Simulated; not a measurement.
# Mg4Si2O10, PBE: a self-consistent calculation at fixed positions

Program: an electronic-structure code (development build), plane waves with its own PAW datasets. The cell is a known structure type with other elements put in, at an estimated volume. It was generated, and needn't be a real material.

## Input

Lengths are in Å, energies in eV and positions fractional. Keys for the starting density, mixing and convergence are left out.

```yaml
crystal:
  lattice:
    - [0.0, 0.0, 5.062818]
    - [4.120881, -5.341596, 2.531409]
    - [4.120881, 5.341596, -2.531409]
  atoms:
    - { symbol: Mg, position: [0.88, 0.36644, 0.04784] }
    - { symbol: Mg, position: [0.1986, 0.63356, 0.95216] }
    - { symbol: Mg, position: [0.88, 0.95216, 0.63356] }
    - { symbol: Mg, position: [0.1986, 0.04784, 0.36644] }
    - { symbol: Si, position: [0.3859, 0.145, 0.855] }
    - { symbol: Si, position: [0.6759, 0.855, 0.145] }
    - { symbol: O, position: [0.1972, 0.3681, 0.9553] }
    - { symbol: O, position: [0.61, 0.6319, 0.0447] }
    - { symbol: O, position: [0.1972, 0.0447, 0.6319] }
    - { symbol: O, position: [0.61, 0.9553, 0.3681] }
    - { symbol: O, position: [0.6832, 0.163, 0.837] }
    - { symbol: O, position: [0.0092, 0.837, 0.163] }
    - { symbol: O, position: [0.0, 0.3141, 0.3141] }
    - { symbol: O, position: [0.0, 0.6859, 0.6859] }
    - { symbol: O, position: [0.44, 0.0, 0.0] }
    - { symbol: O, position: [0.528, 0.5, 0.5] }
kpoints:
  mp_grid: { grid: [4, 3, 3], shift: [0.5, 0.0, 0.0] }
magnetization:
  spin_polarized: false
scf:
  occupations: { method: methfessel_paxton, width: 0.23 }
  lower_state_search: "off"
hamiltonian:
  pseudopotentials: { kind: paw }
  xc: pbe
basis:
  ecutwfc: 420
```

## Result

- Free energy: -14647.4264 eV per cell, -915.4641 eV per atom (its zero depends on the PAW datasets)
- Energy extrapolated to zero smearing: -14647.4058 eV per cell
- Valence electrons: 108
- k-points at the start of the run: 12
- Spin: not polarised

Electrons near each atom are the smooth valence density's integral over a sphere (radii in Å: Mg 1.40, Si 1.40, O 0.95). The spheres may overlap, only waves up to 11 Å⁻¹ are summed, and the values aren't ionic charges.

| Atom | Electrons |
|---|---|
| Mg 1 | 9.96 |
| Mg 2 | 9.96 |
| Mg 3 | 9.96 |
| Mg 4 | 9.96 |
| Si 5 | 7.52 |
| Si 6 | 7.52 |
| O 7 | 5.89 |
| O 8 | 5.89 |
| O 9 | 5.89 |
| O 10 | 5.89 |
| O 11 | 5.89 |
| O 12 | 5.89 |
| O 13 | 5.44 |
| O 14 | 5.44 |
| O 15 | 6.00 |
| O 16 | 5.04 |

Long-wave Fourier components of the smooth valence density, as its integral over the cell times exp(-iG·r), in electrons:

| h k l | d, Å | Re | Im |
|---|---|---|---|
| 0 0 1 | 6.526 | 13.4 | 0.00 |
| 0 1 0 | 6.526 | 13.4 | 0.00 |
| 0 1 -1 | 5.342 | -17.7 | 0.00 |
| 1 0 0 | 4.575 | 13.7 | -3.59 |
| 1 1 -1 | 4.575 | 13.7 | -3.59 |
| 1 0 -1 | 4.314 | -2.61 | -1.86 |
| 1 1 0 | 4.314 | -2.61 | -1.86 |
| 0 1 1 | 4.121 | -19.5 | 0.00 |
| 1 0 1 | 3.356 | -1.68 | -0.51 |
| 1 1 -2 | 3.356 | -1.68 | -0.51 |
| 1 2 -1 | 3.356 | -1.68 | -0.51 |
| 1 -1 0 | 3.356 | -1.68 | -0.51 |
| 0 1 -2 | 3.269 | -30.2 | 0.00 |
| 0 2 -1 | 3.269 | -30.2 | 0.00 |

This state isn't known to be the ground state.
